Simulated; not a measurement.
# Si8Ta4Ir4Te8, a composed functional: a self-consistent calculation at fixed positions

Program: an electronic-structure code (development build), plane waves with its own PAW datasets. The cell is a stack of two films. It was generated, and needn't be a real material.

## Input

Lengths are in Å, energies in eV and positions fractional. Keys for the starting density, mixing and convergence are left out.

```yaml
crystal:
  lattice:
    - [3.957235, 0.009237, -0.011069]
    - [0.016006, 6.849279, -0.01599]
    - [-0.061691, -0.05143, 22.027044]
  atoms:
    - { symbol: Si, position: [0.8583, 0.977148, 0.255684] }
    - { symbol: Si, position: [0.381699, 0.482196, 0.260955] }
    - { symbol: Si, position: [0.846233, 0.729397, 0.116633] }
    - { symbol: Si, position: [0.378535, 0.21895, 0.12491] }
    - { symbol: Ta, position: [0.86903, 0.277412, 0.046407] }
    - { symbol: Ta, position: [0.363207, 0.766495, 0.199066] }
    - { symbol: Ta, position: [0.886877, 0.427108, 0.184265] }
    - { symbol: Ta, position: [0.386894, 0.942646, 0.060427] }
    - { symbol: Ir, position: [0.876174, 0.065791, 0.154571] }
    - { symbol: Ir, position: [0.388098, 0.531655, 0.095715] }
    - { symbol: Ir, position: [0.868939, 0.650194, 0.013636] }
    - { symbol: Ir, position: [0.369363, 0.161665, 0.231832] }
    - { symbol: Si, position: [0.356971, 0.007214, 0.387875] }
    - { symbol: Si, position: [0.864208, 0.990486, 0.550492] }
    - { symbol: Si, position: [0.357115, 0.006707, 0.717982] }
    - { symbol: Si, position: [0.857911, 0.991035, 0.892875] }
    - { symbol: Te, position: [0.869387, 0.262255, 0.444322] }
    - { symbol: Te, position: [0.373167, 0.26297, 0.609157] }
    - { symbol: Te, position: [0.863319, 0.2606, 0.778443] }
    - { symbol: Te, position: [0.370071, 0.267848, 0.945028] }
    - { symbol: Te, position: [0.897646, 0.730101, 0.331336] }
    - { symbol: Te, position: [0.363271, 0.744951, 0.496753] }
    - { symbol: Te, position: [0.850711, 0.724235, 0.666466] }
    - { symbol: Te, position: [0.369467, 0.723002, 0.833513] }
kpoints:
  mp_grid: { grid: [5, 3, 1], shift: [0.0, 0.0, 0.5] }
magnetization:
  spin_polarized: false
scf:
  occupations: { method: fermi_dirac }
  lower_state_search: "off"
hamiltonian:
  pseudopotentials: { kind: paw }
  xc: { exchange: { rpw86: 0.16, rpbe: 0.84 }, correlation: lda }
basis:
  ecutwfc: 420
```

## Result

- Free energy: -150023.8747 eV per cell, -6250.9948 eV per atom (its zero depends on the PAW datasets)
- Energy extrapolated to zero smearing: -150023.6008 eV per cell
- Valence electrons: 280
- k-points at the start of the run: 8
- Spin: not polarised

Electrons near each atom are the smooth valence density's integral over a sphere (radii in Å: Si 1.40, Ta 1.40, Ir 1.40, Te 1.40). The spheres may overlap, only waves up to 11 Å⁻¹ are summed, and the values aren't ionic charges.

| Atom | Electrons |
|---|---|
| Si 1 | 4.11 |
| Si 2 | 3.86 |
| Si 3 | 4.38 |
| Si 4 | 4.88 |
| Ta 5 | 11.23 |
| Ta 6 | 11.37 |
| Ta 7 | 11.44 |
| Ta 8 | 11.22 |
| Ir 9 | 16.70 |
| Ir 10 | 16.49 |
| Ir 11 | 15.97 |
| Ir 12 | 16.49 |
| Si 13 | 2.86 |
| Si 14 | 2.86 |
| Si 15 | 2.81 |
| Si 16 | 2.79 |
| Te 17 | 14.03 |
| Te 18 | 13.98 |
| Te 19 | 13.98 |
| Te 20 | 14.10 |
| Te 21 | 14.16 |
| Te 22 | 14.04 |
| Te 23 | 13.97 |
| Te 24 | 13.99 |

Long-wave Fourier components of the smooth valence density, as its integral over the cell times exp(-iG·r), in electrons:

| h k l | d, Å | Re | Im |
|---|---|---|---|
| 0 0 1 | 22.027 | 43.2 | -43.3 |
| 0 0 2 | 11.013 | -0.55 | -47.8 |
| 0 0 3 | 7.342 | -20.5 | -15.2 |
| 0 1 0 | 6.849 | -1.42 | -4.76 |
| 0 1 -1 | 6.549 | -9.86 | -1.67 |
| 0 1 1 | 6.532 | -9.78 | -13.8 |
| 0 1 -2 | 5.828 | -5.62 | -2.54 |
| 0 1 2 | 5.804 | -19.6 | -0.28 |
| 0 0 4 | 5.507 | 5.79 | 3.17 |
| 0 1 -3 | 5.020 | -17.7 | 1.84 |
| 0 1 3 | 4.997 | -3.77 | 20.3 |
| 0 0 5 | 4.405 | 19.3 | -24.7 |
| 0 1 -4 | 4.301 | -24.4 | -15.4 |
| 0 1 4 | 4.282 | 25.7 | 3.06 |

This state isn't known to be the ground state.
